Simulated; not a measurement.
# Ga8Mn4Co4, PBEsol: a self-consistent calculation at fixed positions

Program: an electronic-structure code (development build), plane waves with its own PAW datasets. The cell is strained, with displaced atoms. It was generated, and needn't be a real material.

## Input

Lengths are in Å, energies in eV and positions fractional. Keys for the starting density, mixing and convergence are left out.

```yaml
crystal:
  lattice:
    - [-2.956977, -0.004194, 2.961338]
    - [2.961291, -5.924552, 2.97404]
    - [2.966999, 5.921871, 2.962972]
  atoms:
    - { symbol: Ga, position: [0.998712, 0.122423, 0.373669] }
    - { symbol: Ga, position: [0.00593, 0.636333, 0.873831] }
    - { symbol: Ga, position: [0.513046, 0.126797, 0.875969] }
    - { symbol: Ga, position: [0.506672, 0.618033, 0.363027] }
    - { symbol: Ga, position: [0.009623, 0.362431, 0.113812] }
    - { symbol: Ga, position: [0.021374, 0.879552, 0.619696] }
    - { symbol: Ga, position: [0.499693, 0.358287, 0.619339] }
    - { symbol: Ga, position: [0.497382, 0.868221, 0.123889] }
    - { symbol: Mn, position: [0.023025, 0.250816, 0.752728] }
    - { symbol: Mn, position: [0.005669, 0.745267, 0.25395] }
    - { symbol: Mn, position: [0.508576, 0.237336, 0.247865] }
    - { symbol: Mn, position: [0.501623, 0.748432, 0.754449] }
    - { symbol: Co, position: [0.979443, 0.999822, 0.00082] }
    - { symbol: Co, position: [0.007067, 0.505398, 0.496449] }
    - { symbol: Co, position: [0.483576, 0.999499, 0.496563] }
    - { symbol: Co, position: [0.504601, 0.509222, 0.004864] }
kpoints:
  mp_grid: { grid: [4, 3, 3], shift: [0.0, 0.5, 0.5] }
magnetization:
  spin_polarized: false
scf:
  occupations: { method: fermi_dirac }
  lower_state_search: "off"
hamiltonian:
  pseudopotentials: { kind: paw }
  xc: pbesol
basis:
  ecutwfc: 420
```

## Result

- Free energy: -65793.3990 eV per cell, -4112.0874 eV per atom (its zero depends on the PAW datasets)
- Energy extrapolated to zero smearing: -65792.9789 eV per cell
- Valence electrons: 232
- k-points at the start of the run: 19
- Spin: not polarised

Electrons near each atom are the smooth valence density's integral over a sphere (radii in Å: Ga 1.40, Mn 1.40, Co 1.39). The spheres may overlap, only waves up to 11 Å⁻¹ are summed, and the values aren't ionic charges.

| Atom | Electrons |
|---|---|
| Ga 1 | 12.44 |
| Ga 2 | 12.45 |
| Ga 3 | 12.42 |
| Ga 4 | 12.44 |
| Ga 5 | 12.42 |
| Ga 6 | 12.41 |
| Ga 7 | 12.39 |
| Ga 8 | 12.48 |
| Mn 9 | 14.83 |
| Mn 10 | 14.81 |
| Mn 11 | 14.82 |
| Mn 12 | 14.73 |
| Co 13 | 16.97 |
| Co 14 | 16.88 |
| Co 15 | 16.99 |
| Co 16 | 16.94 |

Long-wave Fourier components of the smooth valence density, as its integral over the cell times exp(-iG·r), in electrons:

| h k l | d, Å | Re | Im |
|---|---|---|---|
| 0 1 0 | 6.849 | 2.32 | 0.45 |
| 0 0 1 | 6.845 | 1.25 | -1.87 |
| 0 1 -1 | 5.923 | -1.49 | 0.40 |
| 0 1 1 | 4.195 | 0.07 | 1.44 |
| 1 0 0 | 4.185 | -0.24 | -2.54 |
| 1 1 0 | 3.575 | 0.47 | 0.81 |
| 0 2 -1 | 3.574 | 0.03 | 1.53 |
| 0 1 -2 | 3.572 | 2.36 | -0.47 |
| 1 0 1 | 3.571 | 1.43 | 5.82 |
| 1 0 -1 | 3.570 | -3.04 | 3.39 |
| 1 -1 0 | 3.567 | -0.41 | 0.23 |
| 0 2 0 | 3.424 | 4.50 | -5.21 |
| 0 0 2 | 3.422 | 9.91 | 1.55 |
| 1 1 -1 | 3.421 | 9.90 | 1.80 |

This state isn't known to be the ground state.
